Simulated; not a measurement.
# Cs2Ge4, PBE: a self-consistent calculation at fixed positions

Program: an electronic-structure code (development build), plane waves with its own PAW datasets. The cell is a known structure type with other elements put in, at an estimated volume. It was generated, and needn't be a real material.

## Input

Lengths are in Å, energies in eV and positions fractional. Keys for the starting density, mixing and convergence are left out.

```yaml
crystal:
  lattice:
    - [4.406885, 0.0, 0.0]
    - [2.203442, -8.665477, 0.0]
    - [0.0, 0.0, -4.256277]
  atoms:
    - { symbol: Cs, position: [0.10358, 0.79284, 0.75] }
    - { symbol: Cs, position: [0.89642, 0.20716, 0.25] }
    - { symbol: Ge, position: [0.7473, 0.5054, 0.75] }
    - { symbol: Ge, position: [0.2527, 0.4946, 0.25] }
    - { symbol: Ge, position: [0.44727, 0.10546, 0.75] }
    - { symbol: Ge, position: [0.55273, 0.89454, 0.25] }
kpoints:
  mp_grid: { grid: [4, 2, 4], shift: [0.0, 0.5, 0.0] }
magnetization:
  spin_polarized: false
scf:
  occupations: { method: gaussian, width: 0.0964 }
  lower_state_search: "off"
hamiltonian:
  pseudopotentials: { kind: paw }
  xc: pbe
basis:
  ecutwfc: 420
```

## Result

- Free energy: -28516.4717 eV per cell, -4752.7453 eV per atom (its zero depends on the PAW datasets)
- Energy extrapolated to zero smearing: -28516.4491 eV per cell
- Valence electrons: 74
- k-points at the start of the run: 12
- Spin: not polarised

Electrons near each atom are the smooth valence density's integral over a sphere (radii in Å: Cs 1.40, Ge 1.40). The spheres may overlap, only waves up to 11 Å⁻¹ are summed, and the values aren't ionic charges.

| Atom | Electrons |
|---|---|
| Cs 1 | 6.79 |
| Cs 2 | 6.79 |
| Ge 3 | 12.56 |
| Ge 4 | 12.56 |
| Ge 5 | 12.73 |
| Ge 6 | 12.73 |

Long-wave Fourier components of the smooth valence density, as its integral over the cell times exp(-iG·r), in electrons:

| h k l | d, Å | Re | Im |
|---|---|---|---|
| 0 1 0 | 8.665 | -1.45 | 0.00 |
| 0 2 0 | 4.333 | 19.6 | 0.00 |
| 1 0 0 | 4.271 | -14.1 | 0.00 |
| 1 1 0 | 4.271 | -14.1 | 0.00 |
| 0 1 1 | 3.820 | 4.21 | 0.00 |
| 0 1 -1 | 3.820 | -4.21 | 0.00 |
| 1 -1 0 | 3.504 | -13.3 | 0.00 |
| 1 2 0 | 3.504 | -13.3 | 0.00 |
| 0 2 1 | 3.036 | 16.9 | 0.00 |
| 0 2 -1 | 3.036 | -16.9 | 0.00 |
| 1 0 1 | 3.015 | -9.19 | 0.00 |
| 1 0 -1 | 3.015 | 9.19 | 0.00 |
| 1 1 1 | 3.015 | 9.20 | 0.00 |
| 1 1 -1 | 3.015 | -9.20 | 0.00 |

This state isn't known to be the ground state.
